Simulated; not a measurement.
# Pt2Si2Lu, a composed functional: a self-consistent calculation at fixed positions

Program: an electronic-structure code (development build), plane waves with its own PAW datasets. The cell is a known structure type with other elements put in, then strained and with its atoms displaced. It was generated, and needn't be a real material.

## Input

Lengths are in Å, energies in eV and positions fractional. Keys for the starting density, mixing and convergence are left out.

```yaml
crystal:
  lattice:
    - [0.145187, 4.218704, 0.110707]
    - [4.094097, 0.145187, -0.028325]
    - [2.153688, 2.048882, -4.926844]
  atoms:
    - { symbol: Pt, position: [0.836724, 0.240269, 0.469925] }
    - { symbol: Pt, position: [0.184925, 0.750727, 0.525154] }
    - { symbol: Si, position: [0.398338, 0.43171, 0.248327] }
    - { symbol: Si, position: [0.589082, 0.650454, 0.789253] }
    - { symbol: Lu, position: [0.930087, 0.039284, 0.997822] }
kpoints:
  mp_grid: { grid: [5, 5, 4], shift: [0.5, 0.5, 0.5] }
magnetization:
  spin_polarized: false
scf:
  occupations: { method: gaussian, width: 0.034 }
  lower_state_search: "off"
hamiltonian:
  pseudopotentials: { kind: paw }
  xc: { exchange: { pbe: 0.47, b88: 0.53 }, correlation: lyp }
basis:
  ecutwfc: 420
```

## Result

- Free energy: -41078.5522 eV per cell, -8215.7104 eV per atom (its zero depends on the PAW datasets)
- Energy extrapolated to zero smearing: -41078.5517 eV per cell
- Valence electrons: 69
- k-points at the start of the run: 50
- Spin: not polarised

Electrons near each atom are the smooth valence density's integral over a sphere (radii in Å: Pt 1.40, Si 1.40, Lu 1.40). The spheres may overlap, only waves up to 11 Å⁻¹ are summed, and the values aren't ionic charges.

| Atom | Electrons |
|---|---|
| Pt 1 | 17.44 |
| Pt 2 | 17.40 |
| Si 3 | 4.03 |
| Si 4 | 3.80 |
| Lu 5 | 22.88 |

Long-wave Fourier components of the smooth valence density, as its integral over the cell times exp(-iG·r), in electrons:

| h k l | d, Å | Re | Im |
|---|---|---|---|
| 0 0 1 | 4.962 | -7.24 | -0.25 |
| 1 0 0 | 3.950 | 26.8 | 7.43 |
| 0 1 1 | 3.801 | 10.9 | -3.73 |
| 1 0 1 | 3.800 | 7.13 | 9.10 |
| 0 1 0 | 3.757 | 16.8 | -3.97 |
| 1 1 1 | 3.040 | -2.14 | 3.28 |
| 1 -1 0 | 2.833 | -3.38 | 12.8 |
| 1 0 -1 | 2.671 | 3.45 | 7.70 |
| 1 1 0 | 2.623 | 32.9 | 2.27 |
| 0 1 2 | 2.592 | 22.8 | -3.32 |
| 1 1 2 | 2.562 | 33.4 | 3.24 |
| 0 1 -1 | 2.551 | 18.1 | -4.01 |
| 1 0 2 | 2.535 | 16.7 | 6.70 |
| 1 -1 -1 | 2.512 | 26.0 | 8.04 |

This state isn't known to be the ground state.
